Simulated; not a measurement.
# PbSc, PBEsol: a self-consistent calculation at fixed positions

Program: an electronic-structure code (development build), plane waves with its own PAW datasets. The cell is a known structure type with other elements put in, at an estimated volume, with no exact symmetry. It was generated, and needn't be a real material.

## Input

Lengths are in Å, energies in eV and positions fractional. Keys for the starting density, mixing and convergence are left out.

```yaml
crystal:
  lattice:
    - [3.48853675, 0.01364297, 0.01952027]
    - [0.01364297, 3.78805028, 0.04297915]
    - [0.01952027, 0.04297915, 3.58660897]
  atoms:
    - { symbol: Pb, position: [0.072535, 0.898383, 0.041889] }
    - { symbol: Sc, position: [0.502489, 0.432647, 0.511283] }
kpoints:
  mp_grid: { grid: [5, 5, 5], shift: [0.5, 0.0, 0.0] }
magnetization:
  spin_polarized: false
scf:
  occupations: { method: fermi_dirac }
  lower_state_search: "off"
hamiltonian:
  pseudopotentials: { kind: paw }
  xc: pbesol
basis:
  ecutwfc: 420
```

## Result

- Free energy: -13866.8897 eV per cell, -6933.4448 eV per atom (its zero depends on the PAW datasets)
- Energy extrapolated to zero smearing: -13866.8486 eV per cell
- Valence electrons: 25
- k-points at the start of the run: 63
- Spin: not polarised

Electrons near each atom are the smooth valence density's integral over a sphere (radii in Å: Pb 1.40, Sc 1.40). The spheres may overlap, only waves up to 11 Å⁻¹ are summed, and the values aren't ionic charges.

| Atom | Electrons |
|---|---|
| Pb 1 | 12.22 |
| Sc 2 | 9.52 |

Long-wave Fourier components of the smooth valence density, as its integral over the cell times exp(-iG·r), in electrons:

| h k l | d, Å | Re | Im |
|---|---|---|---|
| 0 1 0 | 3.787 | 0.58 | 2.44 |
| 0 0 1 | 3.586 | 1.36 | -1.81 |
| 1 0 0 | 3.488 | 0.72 | -3.74 |
| 0 1 1 | 2.635 | 11.2 | 4.29 |
| 1 1 0 | 2.575 | 11.2 | 3.30 |
| 0 1 -1 | 2.574 | 8.67 | 7.46 |
| 1 -1 0 | 2.557 | 7.74 | -7.77 |
| 1 0 1 | 2.514 | 9.86 | -4.44 |
| 1 0 -1 | 2.487 | 11.1 | -0.85 |
| 1 1 1 | 2.116 | 0.46 | -1.83 |
| 1 -1 -1 | 2.089 | -1.00 | -1.77 |
| 1 -1 1 | 2.074 | -2.82 | -2.24 |
| 1 1 -1 | 2.068 | 0.20 | -0.06 |
| 0 2 0 | 1.894 | 3.62 | 6.48 |

This state isn't known to be the ground state.
